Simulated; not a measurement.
# PbNiF6, r2SCAN: a self-consistent calculation at fixed positions

Program: an electronic-structure code (development build), plane waves with its own PAW datasets. The cell matches entry 1527520 of the Crystallography Open Database, at 1.002 times its volume per atom.

## Input

Lengths are in Å, energies in eV and positions fractional. Keys for the starting density, mixing and convergence are left out.

```yaml
crystal:
  lattice:
    - [2.60646392, 1.5048452, 4.66929251]
    - [-2.60646392, 1.5048452, 4.66929251]
    - [0.0, -3.00968039, 4.66929251]
  atoms:
    - { symbol: Pb, position: [0.5, 0.5, 0.5] }
    - { symbol: Ni, position: [0.0, 0.0, 0.0] }
    - { symbol: F, position: [0.239, 0.619, 0.902] }
    - { symbol: F, position: [0.902, 0.239, 0.619] }
    - { symbol: F, position: [0.619, 0.902, 0.239] }
    - { symbol: F, position: [0.761, 0.381, 0.098] }
    - { symbol: F, position: [0.098, 0.761, 0.381] }
    - { symbol: F, position: [0.381, 0.098, 0.761] }
kpoints:
  mp_grid: { grid: [4, 4, 4], shift: [0.5, 0.5, 0.5] }
magnetization:
  spin_polarized: true
scf:
  occupations: { method: fermi_dirac, width: 0.0153 }
hamiltonian:
  pseudopotentials: { kind: paw }
  xc: r2scan
basis:
  ecutwfc: 500
```

## Result

- Free energy: -22624.5395 eV per cell, -2828.0674 eV per atom (its zero depends on the PAW datasets)
- Energy extrapolated to zero smearing: -22624.5395 eV per cell
- Valence electrons: 74
- k-points at the start of the run: 12
- Spin: collinear
- Total spin moment of the cell: about 2.0 μB

Electrons near each atom are the smooth valence density's integral over a sphere (radii in Å: Pb 1.40, Ni 1.38, F 0.96). The spheres may overlap, only waves up to 11 Å⁻¹ are summed, and the values aren't ionic charges. The spin moments are the program's own, from other spheres that don't overlap.

| Atom | Electrons | Spin moment, μB |
|---|---|---|
| Pb 1 | 11.98 | 0.01 |
| Ni 2 | 17.73 | 1.70 |
| F 3 | 6.72 | 0.04 |
| F 4 | 6.72 | 0.04 |
| F 5 | 6.72 | 0.04 |
| F 6 | 6.72 | 0.04 |
| F 7 | 6.72 | 0.04 |
| F 8 | 6.72 | 0.04 |

Long-wave Fourier components of the smooth valence density, as its integral over the cell times exp(-iG·r), in electrons:

| h k l | d, Å | Re | Im |
|---|---|---|---|
| 1 1 1 | 4.669 | 7.81 | 0.00 |
| 1 0 0 | 4.297 | 7.44 | 0.00 |
| 0 0 1 | 4.297 | 7.44 | 0.00 |
| 0 1 0 | 4.297 | 7.44 | 0.00 |
| 0 1 1 | 3.795 | 26.7 | 0.00 |
| 1 0 1 | 3.795 | 26.7 | 0.00 |
| 1 1 0 | 3.795 | 26.7 | 0.00 |
| 2 1 1 | 2.767 | 17.0 | 0.00 |
| 1 1 2 | 2.767 | 17.0 | 0.00 |
| 1 2 1 | 2.767 | 17.0 | 0.00 |
| 0 1 -1 | 2.607 | 4.27 | 0.00 |
| 1 0 -1 | 2.607 | 4.27 | 0.00 |
| 1 -1 0 | 2.607 | 4.27 | 0.00 |
| 2 1 2 | 2.381 | 5.00 | 0.00 |

This state isn't known to be the ground state.
